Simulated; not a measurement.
# Si2Ni2Nd, a composed functional: a self-consistent calculation at fixed positions

Program: an electronic-structure code (development build), plane waves with its own PAW datasets. The cell is a known structure type with other elements put in, at an estimated volume. It was generated, and needn't be a real material.

## Input

Lengths are in Å, energies in eV and positions fractional. Keys for the starting density, mixing and convergence are left out.

```yaml
crystal:
  lattice:
    - [0.0, 3.981202, 0.0]
    - [3.981202, 0.0, 0.0]
    - [1.990601, 1.990601, -4.928666]
  atoms:
    - { symbol: Si, position: [0.375, 0.375, 0.25] }
    - { symbol: Si, position: [0.625, 0.625, 0.75] }
    - { symbol: Ni, position: [0.75, 0.25, 0.5] }
    - { symbol: Ni, position: [0.25, 0.75, 0.5] }
    - { symbol: Nd, position: [0.0, 0.0, 0.0] }
kpoints:
  mp_grid: { grid: [5, 5, 4], shift: [0.0, 0.0, 0.0] }
magnetization:
  spin_polarized: false
scf:
  occupations: { method: fermi_dirac }
  lower_state_search: standard
hamiltonian:
  pseudopotentials: { kind: paw }
  xc: { exchange: r2scan, correlation: pbe }
basis:
  ecutwfc: 500
```

## Result

- Free energy: -20312.8900 eV per cell, -4062.5780 eV per atom (its zero depends on the PAW datasets)
- Energy extrapolated to zero smearing: -20312.6992 eV per cell
- Valence electrons: 58
- k-points at the start of the run: 51 (the crystal's symmetry wasn't imposed)
- Spin: not polarised

Electrons near each atom are the smooth valence density's integral over a sphere (radii in Å: Si 1.40, Ni 1.38, Nd 1.40). The spheres may overlap, only waves up to 11 Å⁻¹ are summed, and the values aren't ionic charges.

| Atom | Electrons |
|---|---|
| Si 1 | 3.70 |
| Si 2 | 3.70 |
| Ni 3 | 17.89 |
| Ni 4 | 17.89 |
| Nd 5 | 11.54 |

Long-wave Fourier components of the smooth valence density, as its integral over the cell times exp(-iG·r), in electrons:

| h k l | d, Å | Re | Im |
|---|---|---|---|
| 0 0 1 | 4.929 | -22.0 | 0.00 |
| 0 1 0 | 3.692 | 5.69 | 0.00 |
| 0 1 1 | 3.692 | 5.69 | 0.00 |
| 1 0 0 | 3.692 | 5.70 | 0.00 |
| 1 0 1 | 3.692 | 5.70 | 0.00 |
| 1 1 1 | 2.815 | -18.8 | 0.00 |
| 1 -1 0 | 2.815 | -18.8 | 0.00 |
| 0 1 2 | 2.534 | 5.89 | 0.00 |
| 0 1 -1 | 2.534 | 5.89 | 0.00 |
| 1 0 2 | 2.534 | 5.89 | 0.00 |
| 1 0 -1 | 2.534 | 5.89 | 0.00 |
| 0 0 2 | 2.464 | 28.1 | 0.00 |
| 1 1 0 | 2.445 | 29.1 | 0.00 |
| 1 1 2 | 2.445 | 29.1 | 0.00 |

This state isn't known to be the ground state.
